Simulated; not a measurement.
# Fe2B2Al, a composed functional: a self-consistent calculation at fixed positions

Program: an electronic-structure code (development build), plane waves with its own PAW datasets. The cell is a crystal's, with a point defect. It was generated, and needn't be a real material.

## Input

Lengths are in Å, energies in eV and positions fractional. Keys for the starting density, mixing and convergence are left out.

```yaml
crystal:
  lattice:
    - [2.908052, -0.012244, -0.018395]
    - [1.477072, -5.477802, -0.046622]
    - [0.017983, -0.019437, -2.838789]
  atoms:
    - { symbol: Fe, position: [0.13428, 0.712027, 0.999937] }
    - { symbol: B, position: [0.871337, 0.295798, 0.005745] }
    - { symbol: Al, position: [0.487759, 0.008118, 0.501938] }
    - { symbol: B, position: [0.707057, 0.585576, 0.502981] }
    - { symbol: Fe, position: [0.287145, 0.414535, 0.511532] }
kpoints:
  mp_grid: { grid: [6, 4, 6], shift: [0.0, 0.5, 0.0] }
magnetization:
  spin_polarized: false
scf:
  occupations: { method: fermi_dirac }
  lower_state_search: "off"
hamiltonian:
  pseudopotentials: { kind: paw }
  xc:
    exchange: { pbe: { weight: 1.0, kappa: 1.104, mu: 0.2509 } }
    correlation: pbesol
basis:
  ecutwfc: 420
```

## Result

- Free energy: -9858.9642 eV per cell, -1971.7928 eV per atom (its zero depends on the PAW datasets)
- Energy extrapolated to zero smearing: -9858.9037 eV per cell
- Valence electrons: 41
- k-points at the start of the run: 72
- Spin: not polarised

Electrons near each atom are the smooth valence density's integral over a sphere (radii in Å: Fe 1.40, B 1.15, Al 1.40). The spheres may overlap, only waves up to 11 Å⁻¹ are summed, and the values aren't ionic charges.

| Atom | Electrons |
|---|---|
| Fe 1 | 16.70 |
| B 2 | 2.90 |
| Al 3 | 2.56 |
| B 4 | 4.02 |
| Fe 5 | 17.81 |

Long-wave Fourier components of the smooth valence density, as its integral over the cell times exp(-iG·r), in electrons:

| h k l | d, Å | Re | Im |
|---|---|---|---|
| 0 1 0 | 5.471 | -16.6 | 5.45 |
| 0 0 1 | 2.838 | -0.52 | 0.81 |
| 1 1 0 | 2.816 | 2.82 | 17.4 |
| 1 0 0 | 2.804 | 4.91 | -17.0 |
| 0 2 0 | 2.736 | -4.54 | 4.10 |
| 0 1 1 | 2.534 | 7.29 | 13.2 |
| 0 1 -1 | 2.506 | 6.57 | 14.4 |
| 1 2 0 | 2.283 | -1.89 | -2.52 |
| 1 -1 0 | 2.265 | -1.79 | 2.15 |
| 1 1 1 | 2.015 | 7.03 | -1.17 |
| 1 0 1 | 2.004 | 8.48 | 1.53 |
| 1 0 -1 | 1.986 | 7.18 | 1.81 |
| 1 1 -1 | 1.984 | 8.03 | -0.76 |
| 0 2 1 | 1.983 | -12.4 | -10.1 |

This state isn't known to be the ground state.
